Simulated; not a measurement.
# Tb2As2, PBE: a self-consistent calculation at fixed positions

Program: an electronic-structure code (development build), plane waves with its own PAW datasets. The cell is a known structure type with other elements put in, at an estimated volume. It was generated, and needn't be a real material.

## Input

Lengths are in Å, energies in eV and positions fractional. Keys for the starting density, mixing and convergence are left out.

```yaml
crystal:
  lattice:
    - [5.78237781, 2.8911889, 2.8911889]
    - [2.8911889, 5.78237781, 2.8911889]
    - [2.8911889, 2.8911889, 5.78237781]
  atoms:
    - { symbol: Tb, position: [0.0, 0.0, 0.0], spin: 6.0 }
    - { symbol: Tb, position: [0.5, 0.5, 0.5], spin: -6.0 }
    - { symbol: As, position: [0.25, 0.25, 0.25] }
    - { symbol: As, position: [0.75, 0.75, 0.75] }
kpoints:
  mp_grid: { grid: [5, 5, 5], shift: [0.0, 0.0, 0.0] }
magnetization:
  spin_polarized: true
scf:
  occupations: { method: fermi_dirac, width: 0.0113 }
hamiltonian:
  pseudopotentials: { kind: paw }
  xc: pbe
basis:
  ecutwfc: 420
```

## Result

- Free energy: -29605.6696 eV per cell, -7401.4174 eV per atom (its zero depends on the PAW datasets)
- Energy extrapolated to zero smearing: -29605.6685 eV per cell
- Valence electrons: 68
- k-points at the start of the run: 19
- Spin: collinear
- Total spin moment of the cell: about 0.0 μB

Electrons near each atom are the smooth valence density's integral over a sphere (radii in Å: Tb 1.40, As 1.40). The spheres may overlap, only waves up to 11 Å⁻¹ are summed, and the values aren't ionic charges. The spin moments are the program's own, from other spheres that don't overlap.

| Atom | Electrons | Spin moment, μB |
|---|---|---|
| Tb 1 | 16.73 | 5.88 |
| Tb 2 | 16.73 | -5.88 |
| As 3 | 14.26 | 0.00 |
| As 4 | 14.26 | 0.00 |

Long-wave Fourier components of the smooth valence density, as its integral over the cell times exp(-iG·r), in electrons:

| h k l | d, Å | Re | Im |
|---|---|---|---|
| 1 1 0 | 3.338 | 3.18 | 0.00 |
| 0 1 1 | 3.338 | 3.18 | 0.00 |
| 1 0 1 | 3.338 | 3.18 | 0.00 |
| 2 2 2 | 3.338 | 3.18 | 0.00 |
| 2 1 1 | 2.891 | 42.1 | 0.00 |
| 1 1 2 | 2.891 | 42.1 | 0.00 |
| 1 2 1 | 2.891 | 42.1 | 0.00 |
| 1 0 -1 | 2.044 | 30.2 | 0.00 |
| 1 -1 0 | 2.044 | 30.2 | 0.00 |
| 0 1 -1 | 2.044 | 30.2 | 0.00 |
| 3 2 3 | 2.044 | 30.2 | 0.00 |
| 3 3 2 | 2.044 | 30.2 | 0.00 |
| 2 3 3 | 2.044 | 30.2 | 0.00 |
| 2 0 0 | 1.744 | 0.26 | 0.00 |

This state isn't known to be the ground state. An open f shell has many self-consistent states, and a run often ends in a higher one.
